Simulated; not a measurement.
# Se4Sm4, LDA: a self-consistent calculation at fixed positions

Program: an electronic-structure code (development build), plane waves with its own PAW datasets. The cell is a known structure type with other elements put in, at an estimated volume. It was generated, and needn't be a real material.

## Input

Lengths are in Å, energies in eV and positions fractional. Keys for the starting density, mixing and convergence are left out.

```yaml
crystal:
  lattice:
    - [0.0, 3.947575, 0.0]
    - [6.526872, -1.973788, 0.0]
    - [2.05244, 0.0, -8.785088]
  atoms:
    - { symbol: Se, position: [0.329, 0.658, 0.313] }
    - { symbol: Se, position: [0.671, 0.342, 0.687] }
    - { symbol: Se, position: [0.393, 0.786, 0.725] }
    - { symbol: Se, position: [0.607, 0.214, 0.275] }
    - { symbol: Sm, position: [0.3547, 0.7094, 0.0192], spin: 5.0 }
    - { symbol: Sm, position: [0.6453, 0.2906, 0.9808], spin: 5.0 }
    - { symbol: Sm, position: [0.0335, 0.067, 0.7039], spin: 5.0 }
    - { symbol: Sm, position: [0.9665, 0.933, 0.2961], spin: 5.0 }
kpoints:
  mp_grid: { grid: [5, 3, 2], shift: [0.5, 0.5, 0.0] }
magnetization:
  spin_polarized: true
scf:
  occupations: { method: gaussian, width: 0.162 }
hamiltonian:
  pseudopotentials: { kind: paw }
  xc: lda
basis:
  ecutwfc: 420
```

## Result

- Free energy: -53733.0672 eV per cell, -6716.6334 eV per atom (its zero depends on the PAW datasets)
- Energy extrapolated to zero smearing: -53732.8113 eV per cell
- Valence electrons: 128
- k-points at the start of the run: 16
- Spin: collinear
- Total spin moment of the cell: about 22.5 μB

Electrons near each atom are the smooth valence density's integral over a sphere (radii in Å: Se 1.40, Sm 1.40). The spheres may overlap, only waves up to 11 Å⁻¹ are summed, and the values aren't ionic charges. The spin moments are the program's own, from other spheres that don't overlap.

| Atom | Electrons | Spin moment, μB |
|---|---|---|
| Se 1 | 15.23 | -0.16 |
| Se 2 | 15.23 | -0.16 |
| Se 3 | 15.21 | -0.14 |
| Se 4 | 15.21 | -0.14 |
| Sm 5 | 13.94 | 5.50 |
| Sm 6 | 13.94 | 5.50 |
| Sm 7 | 13.96 | 5.31 |
| Sm 8 | 13.96 | 5.31 |

Long-wave Fourier components of the smooth valence density, as the integral over the cell of the density times exp(-iG·r), in electrons:

| h k l | d, Å | Re | Im |
|---|---|---|---|
| 0 0 1 | 8.785 | 4.12 | 0.00 |
| 0 1 0 | 6.356 | 8.45 | 0.00 |
| 0 1 1 | 5.816 | -0.30 | 0.00 |
| 0 1 -1 | 4.670 | -14.4 | 0.00 |
| 0 0 2 | 4.393 | -41.1 | 0.00 |
| 0 1 2 | 4.073 | -25.6 | 0.00 |
| 1 -1 0 | 3.770 | -23.9 | 0.00 |
| 1 0 0 | 3.770 | -23.9 | 0.00 |
| 1 -1 -1 | 3.552 | -13.1 | 0.00 |
| 1 0 1 | 3.552 | -13.1 | 0.00 |
| 1 -1 1 | 3.383 | -7.30 | 0.00 |
| 1 0 -1 | 3.383 | -7.30 | 0.00 |
| 0 1 -2 | 3.281 | -8.55 | 0.00 |
| 0 2 1 | 3.233 | -30.1 | 0.00 |

This state isn't known to be the ground state. An open f shell has many self-consistent states, and a run often ends in a higher one.
